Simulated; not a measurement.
# Ir2B2Bi, PBE with spin-orbit coupling: a self-consistent calculation at fixed positions

Program: an electronic-structure code (development build), plane waves with its own PAW datasets. The cell is a known structure type with other elements put in, at an estimated volume. It was generated, and needn't be a real material.

## Input

Lengths are in Å, energies in eV and positions fractional. Keys for the starting density, mixing and convergence are left out.

```yaml
crystal:
  lattice:
    - [0.0, 3.20774512, 0.0]
    - [3.20774512, 0.0, 0.0]
    - [1.60387206, 1.60387206, -6.83141091]
  atoms:
    - { symbol: Ir, position: [0.37347, 0.37347, 0.25306], spin: 1, spin_axis: [0.22282, 0.22282, -0.94905] }
    - { symbol: Ir, position: [0.62653, 0.62653, 0.74694], spin: 1, spin_axis: [0.22282, 0.22282, -0.94905] }
    - { symbol: B, position: [0.75, 0.25, 0.5] }
    - { symbol: B, position: [0.25, 0.75, 0.5] }
    - { symbol: Bi, position: [0.0, 0.0, 0.0] }
kpoints:
  mp_grid: { grid: [6, 6, 3], shift: [0.0, 0.0, 0.5] }
magnetization:
  noncollinear: true
  spin_orbit: true
scf:
  occupations: { method: fermi_dirac }
hamiltonian:
  pseudopotentials: { kind: paw_fr }
  xc: pbe
basis:
  ecutwfc: 420
```

## Result

- Free energy: -36682.3744 eV per cell, -7336.4749 eV per atom (its zero depends on the PAW datasets)
- Energy extrapolated to zero smearing: -36682.3132 eV per cell
- Valence electrons: 55
- k-points at the start of the run: 34
- Spin: spinor wavefunctions, with every site's spin moment under 0.01 μB

Electrons near each atom are the smooth valence density's integral over a sphere (radii in Å: Ir 1.40, B 1.15, Bi 1.40). The spheres may overlap, only waves up to 11 Å⁻¹ are summed, and the values aren't ionic charges.

| Atom | Electrons |
|---|---|
| Ir 1 | 16.07 |
| Ir 2 | 16.07 |
| B 3 | 2.65 |
| B 4 | 2.65 |
| Bi 5 | 13.15 |

Long-wave Fourier components of the smooth valence density, as its integral over the cell times exp(-iG·r), in electrons:

| h k l | d, Å | Re | Im |
|---|---|---|---|
| 0 0 1 | 6.831 | 7.25 | 0.00 |
| 0 0 2 | 3.416 | -10.3 | 0.00 |
| 0 1 0 | 3.123 | -6.19 | 0.00 |
| 1 0 0 | 3.123 | -6.19 | 0.00 |
| 0 1 1 | 3.123 | -6.19 | 0.00 |
| 1 0 1 | 3.123 | -6.19 | 0.00 |
| 0 1 -1 | 2.623 | 19.2 | 0.00 |
| 1 0 -1 | 2.623 | 19.2 | 0.00 |
| 0 1 2 | 2.623 | 19.2 | 0.00 |
| 1 0 2 | 2.623 | 19.2 | 0.00 |
| 0 0 3 | 2.277 | 5.18 | 0.00 |
| 1 -1 0 | 2.268 | 18.1 | 0.00 |
| 1 1 1 | 2.268 | 18.1 | 0.00 |
| 1 1 0 | 2.153 | 5.87 | 0.00 |

This state isn't known to be the ground state.
